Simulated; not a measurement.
# Na2KF6V, r2SCAN: a self-consistent calculation at fixed positions

Program: an electronic-structure code (development build), plane waves with its own PAW datasets. The cell is a known structure type with other elements put in, at an estimated volume. It was generated, and needn't be a real material.

## Input

Lengths are in Å, energies in eV and positions fractional. Keys for the starting density, mixing and convergence are left out.

```yaml
crystal:
  lattice:
    - [0.0, 4.136435, 4.136435]
    - [4.136435, 0.0, 4.136435]
    - [4.136435, 4.136435, 0.0]
  atoms:
    - { symbol: Na, position: [0.25, 0.25, 0.25] }
    - { symbol: Na, position: [0.75, 0.75, 0.75] }
    - { symbol: K, position: [0.5, 0.5, 0.5] }
    - { symbol: F, position: [0.78, 0.22, 0.22] }
    - { symbol: F, position: [0.22, 0.78, 0.22] }
    - { symbol: F, position: [0.22, 0.78, 0.78] }
    - { symbol: F, position: [0.78, 0.22, 0.78] }
    - { symbol: F, position: [0.22, 0.22, 0.78] }
    - { symbol: F, position: [0.78, 0.78, 0.22] }
    - { symbol: V, position: [0.0, 0.0, 0.0] }
kpoints:
  mp_grid: { grid: [4, 4, 4], shift: [0.0, 0.0, 0.0] }
magnetization:
  spin_polarized: false
scf:
  occupations: { method: tetrahedron }
  lower_state_search: "off"
hamiltonian:
  pseudopotentials: { kind: paw }
  xc: r2scan
basis:
  ecutwfc: 500
```

## Result

- Free energy: -12304.9535 eV per cell, -1230.4953 eV per atom (its zero depends on the PAW datasets)
- Valence electrons: 82
- k-points at the start of the run: 8
- Spin: not polarised

Electrons near each atom are the smooth valence density's integral over a sphere (radii in Å: Na 1.40, K 1.40, F 0.96, V 1.40). The spheres may overlap, only waves up to 11 Å⁻¹ are summed, and the values aren't ionic charges.

| Atom | Electrons |
|---|---|
| Na 1 | 8.07 |
| Na 2 | 8.07 |
| K 3 | 8.13 |
| F 4 | 6.80 |
| F 5 | 6.80 |
| F 6 | 6.80 |
| F 7 | 6.80 |
| F 8 | 6.80 |
| F 9 | 6.80 |
| V 10 | 14.49 |

Long-wave Fourier components of the smooth valence density, as its integral over the cell times exp(-iG·r), in electrons:

| h k l | d, Å | Re | Im |
|---|---|---|---|
| 0 0 1 | 4.776 | 10.8 | 0.00 |
| 0 1 0 | 4.776 | 10.8 | 0.00 |
| 1 0 0 | 4.776 | 10.8 | 0.00 |
| 1 1 1 | 4.776 | 10.8 | 0.00 |
| 0 1 1 | 4.136 | 15.1 | 0.00 |
| 1 0 1 | 4.136 | 15.1 | 0.00 |
| 1 1 0 | 4.136 | 15.1 | 0.00 |
| 0 1 -1 | 2.925 | 16.8 | 0.00 |
| 1 0 -1 | 2.925 | 16.8 | 0.00 |
| 1 1 2 | 2.925 | 16.8 | 0.00 |
| 1 2 1 | 2.925 | 16.8 | 0.00 |
| 1 -1 0 | 2.925 | 16.8 | 0.00 |
| 2 1 1 | 2.925 | 16.8 | 0.00 |
| 0 1 2 | 2.494 | 1.40 | 0.00 |

This state isn't known to be the ground state.
